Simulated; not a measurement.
# LiBiTe6, r2SCAN: a self-consistent calculation at fixed positions

Program: an electronic-structure code (development build), plane waves with its own PAW datasets. The cell is a known structure type with other elements put in, at an estimated volume. It was generated, and needn't be a real material.

## Input

Lengths are in Å, energies in eV and positions fractional. Keys for the starting density, mixing and convergence are left out.

```yaml
crystal:
  lattice:
    - [6.69382, 0.0, 0.0]
    - [-3.34691, 5.797021, 0.0]
    - [0.0, -3.864677, 6.024994]
  atoms:
    - { symbol: Li, position: [0.5, 0.0, 0.5] }
    - { symbol: Bi, position: [0.0, 0.0, 0.0] }
    - { symbol: Te, position: [0.399, 0.214, 0.24] }
    - { symbol: Te, position: [0.026, 0.425, 0.24] }
    - { symbol: Te, position: [0.815, 0.841, 0.24] }
    - { symbol: Te, position: [0.601, 0.786, 0.76] }
    - { symbol: Te, position: [0.974, 0.575, 0.76] }
    - { symbol: Te, position: [0.185, 0.159, 0.76] }
kpoints:
  mp_grid: { grid: [3, 4, 3], shift: [0.5, 0.0, 0.0] }
magnetization:
  spin_polarized: false
scf:
  occupations: { method: fermi_dirac, width: 0.0288 }
  lower_state_search: "off"
hamiltonian:
  pseudopotentials: { kind: paw }
  xc: r2scan
basis:
  ecutwfc: 500
```

## Result

- Free energy: -54573.3416 eV per cell, -6821.6677 eV per atom (its zero depends on the PAW datasets)
- Energy extrapolated to zero smearing: -54573.3308 eV per cell
- Valence electrons: 114
- k-points at the start of the run: 19
- Spin: not polarised

Electrons near each atom are the smooth valence density's integral over a sphere (radii in Å: Li 1.40, Bi 1.40, Te 1.40). The spheres may overlap, only waves up to 11 Å⁻¹ are summed, and the values aren't ionic charges.

| Atom | Electrons |
|---|---|
| Li 1 | 2.41 |
| Bi 2 | 13.97 |
| Te 3 | 14.22 |
| Te 4 | 14.22 |
| Te 5 | 14.22 |
| Te 6 | 14.22 |
| Te 7 | 14.22 |
| Te 8 | 14.22 |

Long-wave Fourier components of the smooth valence density, as its integral over the cell times exp(-iG·r), in electrons:

| h k l | d, Å | Re | Im |
|---|---|---|---|
| 0 0 1 | 6.025 | 15.1 | 0.00 |
| 0 1 -1 | 5.520 | 25.0 | 0.00 |
| 1 0 0 | 5.520 | 25.0 | 0.00 |
| 1 -1 0 | 5.520 | 25.0 | 0.00 |
| 0 1 0 | 4.880 | 10.4 | 0.00 |
| 1 0 -1 | 4.880 | 10.3 | 0.00 |
| 1 -1 1 | 4.880 | 10.3 | 0.00 |
| 0 1 -2 | 3.564 | 15.4 | 0.00 |
| 1 0 1 | 3.564 | 15.4 | 0.00 |
| 1 -1 -1 | 3.564 | 15.4 | 0.00 |
| 2 -1 0 | 3.347 | -16.4 | 0.00 |
| 1 1 -1 | 3.347 | -16.4 | 0.00 |
| 1 -2 1 | 3.347 | -16.4 | 0.00 |
| 0 1 1 | 3.067 | -5.22 | 0.00 |

This state isn't known to be the ground state.
